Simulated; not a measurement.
# CuO6MoBa2, PBE: a self-consistent calculation at fixed positions

Program: an electronic-structure code (development build), plane waves with its own PAW datasets. The cell is a known structure type with other elements put in, then strained and with its atoms displaced. It was generated, and needn't be a real material.

## Input

Lengths are in Å, energies in eV and positions fractional. Keys for the starting density, mixing and convergence are left out.

```yaml
crystal:
  lattice:
    - [-0.079104, 5.679854, -0.008878]
    - [5.47643, -0.079104, -0.003463]
    - [2.70134, 2.807237, -4.218935]
  atoms:
    - { symbol: Cu, position: [0.001542, 0.994292, 0.001015] }
    - { symbol: O, position: [0.234231, 0.263018, 0.012635] }
    - { symbol: O, position: [0.255982, 0.739722, 0.026407] }
    - { symbol: O, position: [0.788632, 0.753937, 0.992716] }
    - { symbol: O, position: [0.757652, 0.240913, 0.004351] }
    - { symbol: Mo, position: [0.518422, 0.50756, 0.990797] }
    - { symbol: O, position: [0.284969, 0.277258, 0.437801] }
    - { symbol: O, position: [0.70161, 0.726501, 0.574364] }
    - { symbol: Ba, position: [0.73584, 0.242791, 0.5012] }
    - { symbol: Ba, position: [0.292109, 0.78028, 0.464233] }
kpoints:
  mp_grid: { grid: [4, 4, 4], shift: [0.0, 0.0, 0.0] }
magnetization:
  spin_polarized: false
scf:
  occupations: { method: gaussian, width: 0.0847 }
  lower_state_search: "off"
hamiltonian:
  pseudopotentials: { kind: paw }
  xc: pbe
basis:
  ecutwfc: 420
```

## Result

- Free energy: -26890.2827 eV per cell, -2689.0283 eV per atom (its zero depends on the PAW datasets)
- Energy extrapolated to zero smearing: -26890.2727 eV per cell
- Valence electrons: 89
- k-points at the start of the run: 36
- Spin: not polarised

Electrons near each atom are the smooth valence density's integral over a sphere (radii in Å: Cu 1.40, O 0.95, Mo 1.40, Ba 1.40). The spheres may overlap, only waves up to 11 Å⁻¹ are summed, and the values aren't ionic charges.

| Atom | Electrons |
|---|---|
| Cu 1 | 19.17 |
| O 2 | 5.67 |
| O 3 | 5.68 |
| O 4 | 5.72 |
| O 5 | 5.68 |
| Mo 6 | 13.78 |
| O 7 | 5.73 |
| O 8 | 5.81 |
| Ba 9 | 7.42 |
| Ba 10 | 7.44 |

Long-wave Fourier components of the smooth valence density, as its integral over the cell times exp(-iG·r), in electrons:

| h k l | d, Å | Re | Im |
|---|---|---|---|
| 1 0 1 | 4.716 | 5.72 | 0.38 |
| 1 0 0 | 4.702 | 3.27 | 0.89 |
| 0 1 1 | 4.594 | 3.15 | 0.61 |
| 0 1 0 | 4.588 | 5.68 | 0.96 |
| 0 0 1 | 4.213 | 26.4 | -1.59 |
| 1 -1 0 | 3.998 | 25.1 | 0.23 |
| 1 1 1 | 3.886 | 25.4 | 0.42 |
| 1 -1 1 | 2.902 | 19.6 | 1.09 |
| 1 -1 -1 | 2.898 | 19.8 | -2.91 |
| 1 1 2 | 2.861 | 19.5 | 0.43 |
| 1 1 0 | 2.852 | 19.2 | -0.73 |
| 2 0 1 | 2.839 | 19.0 | 1.33 |
| 0 2 1 | 2.737 | 18.0 | 0.75 |
| 1 0 2 | 2.521 | 11.1 | -0.24 |

This state isn't known to be the ground state.
